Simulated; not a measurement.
# Cs4S4, a composed functional: a self-consistent calculation at fixed positions

Program: an electronic-structure code (development build), plane waves with its own PAW datasets. The cell is strained, with displaced atoms. It was generated, and needn't be a real material.

## Input

Lengths are in Å, energies in eV and positions fractional. Keys for the starting density, mixing and convergence are left out.

```yaml
crystal:
  lattice:
    - [-3.636971, 4.873318, 8.138467]
    - [3.27737, -4.899202, 2.56849]
    - [3.461885, 4.902631, -2.808773]
  atoms:
    - { symbol: Cs, position: [0.361214, 0.121068, 0.219587] }
    - { symbol: Cs, position: [0.856869, 0.648414, 0.221208] }
    - { symbol: Cs, position: [0.137334, 0.36452, 0.796041] }
    - { symbol: Cs, position: [0.655315, 0.879504, 0.773504] }
    - { symbol: S, position: [0.001037, 0.150154, 0.136831] }
    - { symbol: S, position: [0.485693, 0.636389, 0.143966] }
    - { symbol: S, position: [0.003577, 0.864491, 0.844797] }
    - { symbol: S, position: [0.499999, 0.349876, 0.850807] }
kpoints:
  mp_grid: { grid: [2, 4, 3], shift: [0.0, 0.0, 0.0] }
magnetization:
  spin_polarized: false
scf:
  occupations: { method: fermi_dirac, width: 0.1288 }
  lower_state_search: "off"
hamiltonian:
  pseudopotentials: { kind: paw }
  xc: { exchange: rpbe, correlation: pbe }
basis:
  ecutwfc: 420
```

## Result

- Free energy: -26350.7839 eV per cell, -3293.8480 eV per atom (its zero depends on the PAW datasets)
- Energy extrapolated to zero smearing: -26350.7836 eV per cell
- Valence electrons: 60
- k-points at the start of the run: 14
- Spin: not polarised

Electrons near each atom are the smooth valence density's integral over a sphere (radii in Å: Cs 1.40, S 1.32). The spheres may overlap, only waves up to 11 Å⁻¹ are summed, and the values aren't ionic charges.

| Atom | Electrons |
|---|---|
| Cs 1 | 6.71 |
| Cs 2 | 6.71 |
| Cs 3 | 6.71 |
| Cs 4 | 6.71 |
| S 5 | 5.57 |
| S 6 | 5.49 |
| S 7 | 5.57 |
| S 8 | 5.48 |

Long-wave Fourier components of the smooth valence density, as its integral over the cell times exp(-iG·r), in electrons:

| h k l | d, Å | Re | Im |
|---|---|---|---|
| 1 0 0 | 9.362 | 0.55 | -0.03 |
| 1 0 -1 | 5.636 | 1.35 | -1.77 |
| 0 1 -1 | 5.582 | -1.32 | -1.68 |
| 0 0 1 | 5.546 | 16.9 | 0.35 |
| 1 -1 0 | 5.542 | 15.7 | 0.29 |
| 0 1 0 | 5.319 | 1.20 | -0.24 |
| 1 -1 1 | 4.894 | -2.99 | 1.24 |
| 1 1 -1 | 4.700 | 14.9 | -0.49 |
| 2 0 0 | 4.681 | 12.6 | 0.77 |
| 2 -1 0 | 4.361 | 0.81 | 1.50 |
| 2 0 -1 | 4.333 | -11.0 | 0.25 |
| 1 0 1 | 4.212 | -0.11 | -0.12 |
| 1 1 0 | 4.050 | -8.97 | 0.86 |
| 2 -1 1 | 3.671 | 0.90 | -0.18 |

This state isn't known to be the ground state.
